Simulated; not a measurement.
# Te4K4Mn2, PBE: a self-consistent calculation at fixed positions

Program: an electronic-structure code (development build), plane waves with its own PAW datasets. The cell is strained, with displaced atoms. It was generated, and needn't be a real material.

## Input

Lengths are in Å, energies in eV and positions fractional. Keys for the starting density, mixing and convergence are left out.

```yaml
crystal:
  lattice:
    - [-0.001518, 0.100547, 6.841585]
    - [7.377206, 0.110103, -0.001652]
    - [3.7932, 7.113831, -3.318445]
  atoms:
    - { symbol: Te, position: [0.906068, 0.297895, 0.798896] }
    - { symbol: Te, position: [0.10832, 0.63264, 0.223899] }
    - { symbol: Te, position: [0.631106, 0.098942, 0.263036] }
    - { symbol: Te, position: [0.366064, 0.936225, 0.725272] }
    - { symbol: K, position: [0.1693, 0.17031, 0.310554] }
    - { symbol: K, position: [0.877079, 0.833668, 0.737874] }
    - { symbol: K, position: [0.332012, 0.475805, 0.696787] }
    - { symbol: K, position: [0.648427, 0.554671, 0.256492] }
    - { symbol: Mn, position: [0.237078, 0.962716, 0.031082] }
    - { symbol: Mn, position: [0.739918, 0.990371, 0.996327] }
kpoints:
  mp_grid: { grid: [3, 3, 3], shift: [0.5, 0.5, 0.5] }
magnetization:
  spin_polarized: false
scf:
  occupations: { method: fermi_dirac }
  lower_state_search: "off"
hamiltonian:
  pseudopotentials: { kind: paw }
  xc: pbe
basis:
  ecutwfc: 420
```

## Result

- Free energy: -41869.6768 eV per cell, -4186.9677 eV per atom (its zero depends on the PAW datasets)
- Energy extrapolated to zero smearing: -41869.3792 eV per cell
- Valence electrons: 130
- k-points at the start of the run: 14
- Spin: not polarised

Electrons near each atom are the smooth valence density's integral over a sphere (radii in Å: Te 1.40, K 1.40, Mn 1.40). The spheres may overlap, only waves up to 11 Å⁻¹ are summed, and the values aren't ionic charges.

| Atom | Electrons |
|---|---|
| Te 1 | 14.12 |
| Te 2 | 14.16 |
| Te 3 | 14.07 |
| Te 4 | 14.11 |
| K 5 | 7.90 |
| K 6 | 7.86 |
| K 7 | 7.83 |
| K 8 | 7.85 |
| Mn 9 | 14.00 |
| Mn 10 | 13.95 |

Long-wave Fourier components of the smooth valence density, as its integral over the cell times exp(-iG·r), in electrons:

| h k l | d, Å | Re | Im |
|---|---|---|---|
| 0 0 1 | 7.104 | 24.5 | -2.91 |
| 0 1 1 | 6.626 | 23.0 | 8.71 |
| 0 1 0 | 6.468 | 30.7 | -0.45 |
| 1 0 0 | 6.234 | 4.72 | -3.00 |
| 1 0 -1 | 6.093 | 4.94 | 2.56 |
| 1 -1 -1 | 5.018 | 2.54 | -1.37 |
| 1 1 0 | 5.012 | -1.38 | 2.38 |
| 1 1 1 | 4.178 | 24.7 | 2.55 |
| 1 -1 0 | 4.101 | -23.4 | 2.91 |
| 1 -1 -2 | 4.096 | 28.4 | -1.58 |
| 0 1 2 | 4.040 | 35.2 | 3.74 |
| 1 1 -1 | 4.018 | -15.3 | -2.86 |
| 1 0 1 | 3.948 | 7.94 | 7.57 |
| 0 1 -1 | 3.933 | 18.3 | -0.85 |

This state isn't known to be the ground state.
